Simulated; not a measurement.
# Ba3Ge2Al2, PBE: a self-consistent calculation at fixed positions

Program: an electronic-structure code (development build), plane waves with its own PAW datasets. The cell is a known structure type with other elements put in, then strained and with its atoms displaced. It was generated, and needn't be a real material.

## Input

Lengths are in Å, energies in eV and positions fractional. Keys for the starting density, mixing and convergence are left out.

```yaml
crystal:
  lattice:
    - [0.046648, -0.007212, 5.064857]
    - [4.12535, 0.014191, 0.038596]
    - [2.072381, 9.800797, -2.52702]
  atoms:
    - { symbol: Ba, position: [0.005138, 0.516409, 0.997341] }
    - { symbol: Ge, position: [0.318567, 0.719028, 0.737029] }
    - { symbol: Ge, position: [0.610743, 0.40338, 0.273265] }
    - { symbol: Al, position: [0.408278, 0.054185, 0.897509] }
    - { symbol: Al, position: [0.556047, 0.874216, 0.142013] }
    - { symbol: Ba, position: [0.168432, 0.874629, 0.390344] }
    - { symbol: Ba, position: [0.85744, 0.232629, 0.651017] }
kpoints:
  mp_grid: { grid: [4, 5, 2], shift: [0.0, 0.0, 0.5] }
magnetization:
  spin_polarized: false
scf:
  occupations: { method: fermi_dirac }
  lower_state_search: "off"
hamiltonian:
  pseudopotentials: { kind: paw }
  xc: pbe
basis:
  ecutwfc: 420
```

## Result

- Free energy: -27515.0334 eV per cell, -3930.7191 eV per atom (its zero depends on the PAW datasets)
- Energy extrapolated to zero smearing: -27514.9733 eV per cell
- Valence electrons: 64
- k-points at the start of the run: 20
- Spin: not polarised

Electrons near each atom are the smooth valence density's integral over a sphere (radii in Å: Ba 1.40, Ge 1.40, Al 1.40). The spheres may overlap, only waves up to 11 Å⁻¹ are summed, and the values aren't ionic charges.

| Atom | Electrons |
|---|---|
| Ba 1 | 7.43 |
| Ge 2 | 13.06 |
| Ge 3 | 13.12 |
| Al 4 | 2.25 |
| Al 5 | 2.44 |
| Ba 6 | 7.38 |
| Ba 7 | 7.46 |

Long-wave Fourier components of the smooth valence density, as its integral over the cell times exp(-iG·r), in electrons:

| h k l | d, Å | Re | Im |
|---|---|---|---|
| 0 0 1 | 9.790 | -2.38 | 1.36 |
| 1 0 -1 | 4.906 | -10.8 | -5.37 |
| 1 0 0 | 4.899 | -3.83 | -4.36 |
| 0 0 2 | 4.895 | -17.9 | 1.91 |
| 0 1 1 | 4.042 | -15.3 | 6.08 |
| 0 1 0 | 4.031 | -10.3 | 4.17 |
| 1 0 -2 | 4.007 | 11.9 | 2.58 |
| 1 0 1 | 3.995 | 13.4 | 5.72 |
| 0 1 2 | 3.498 | 3.82 | -1.80 |
| 0 1 -1 | 3.476 | 5.79 | -4.18 |
| 0 0 3 | 3.263 | 15.9 | -2.48 |
| 1 1 0 | 3.228 | 21.9 | -6.36 |
| 1 -1 -1 | 3.169 | 17.5 | 14.3 |
| 1 0 -3 | 3.102 | 20.7 | 5.35 |

This state isn't known to be the ground state.
